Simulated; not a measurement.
# Si4Ta4Ir4, PBE with spin-orbit coupling: a self-consistent calculation at fixed positions

Program: an electronic-structure code (development build), plane waves with its own PAW datasets. The cell matches entry 7222613 of the Crystallography Open Database, at 0.977 times its volume per atom.

## Input

Lengths are in Å, energies in eV and positions fractional. Keys for the starting density, mixing and convergence are left out.

```yaml
crystal:
  lattice:
    - [6.33151, 0.0, 0.0]
    - [0.0, 3.75747, 0.0]
    - [0.0, 0.0, 7.211319]
  atoms:
    - { symbol: Si, position: [0.7327, 0.25, 0.3772] }
    - { symbol: Si, position: [0.7673, 0.75, 0.8772] }
    - { symbol: Si, position: [0.2327, 0.25, 0.1228] }
    - { symbol: Si, position: [0.2673, 0.75, 0.6228] }
    - { symbol: Ta, position: [0.97618, 0.25, 0.6721] }
    - { symbol: Ta, position: [0.52382, 0.75, 0.1721] }
    - { symbol: Ta, position: [0.47618, 0.25, 0.8279] }
    - { symbol: Ta, position: [0.02382, 0.75, 0.3279] }
    - { symbol: Ir, position: [0.35459, 0.25, 0.43558] }
    - { symbol: Ir, position: [0.14541, 0.75, 0.93558] }
    - { symbol: Ir, position: [0.85459, 0.25, 0.06442] }
    - { symbol: Ir, position: [0.64541, 0.75, 0.56442] }
kpoints:
  mp_grid: { grid: [3, 5, 3], shift: [0.0, 0.5, 0.5] }
magnetization:
  noncollinear: true
  spin_orbit: true
scf:
  occupations: { method: cold, width: 0.1099 }
hamiltonian:
  pseudopotentials: { kind: paw_fr }
  xc: pbe
basis:
  ecutwfc: 420
```

## Result

- Free energy: -90240.5214 eV per cell, -7520.0435 eV per atom (its zero depends on the PAW datasets)
- Energy extrapolated to zero smearing: -90240.5211 eV per cell
- Valence electrons: 136
- k-points at the start of the run: 12
- Spin: spinor wavefunctions, with every site's spin moment under 0.01 μB

Electrons near each atom are the smooth valence density's integral over a sphere (radii in Å: Si 1.40, Ta 1.40, Ir 1.40). The spheres may overlap, only waves up to 11 Å⁻¹ are summed, and the values aren't ionic charges.

| Atom | Electrons |
|---|---|
| Si 1 | 4.42 |
| Si 2 | 4.42 |
| Si 3 | 4.42 |
| Si 4 | 4.42 |
| Ta 5 | 11.28 |
| Ta 6 | 11.28 |
| Ta 7 | 11.28 |
| Ta 8 | 11.28 |
| Ir 9 | 16.49 |
| Ir 10 | 16.49 |
| Ir 11 | 16.49 |
| Ir 12 | 16.49 |

Long-wave Fourier components of the smooth valence density, as its integral over the cell times exp(-iG·r), in electrons:

| h k l | d, Å | Re | Im |
|---|---|---|---|
| 1 0 1 | 4.758 | 13.2 | 0.00 |
| 1 0 -1 | 4.758 | 13.2 | 0.00 |
| 0 0 2 | 3.606 | 14.7 | 0.00 |
| 0 1 1 | 3.332 | 4.65 | 0.00 |
| 0 1 -1 | 3.332 | -4.65 | 0.00 |
| 2 0 0 | 3.166 | 10.9 | 0.00 |
| 1 0 2 | 3.133 | 22.3 | 0.00 |
| 1 0 -2 | 3.133 | -22.3 | 0.00 |
| 1 1 1 | 2.949 | 23.7 | 0.00 |
| 1 1 -1 | 2.949 | 23.7 | 0.00 |
| 1 -1 1 | 2.949 | -23.7 | 0.00 |
| 1 -1 -1 | 2.949 | -23.7 | 0.00 |
| 2 0 1 | 2.899 | 7.57 | 0.00 |
| 2 0 -1 | 2.899 | -7.57 | 0.00 |

This state isn't known to be the ground state.
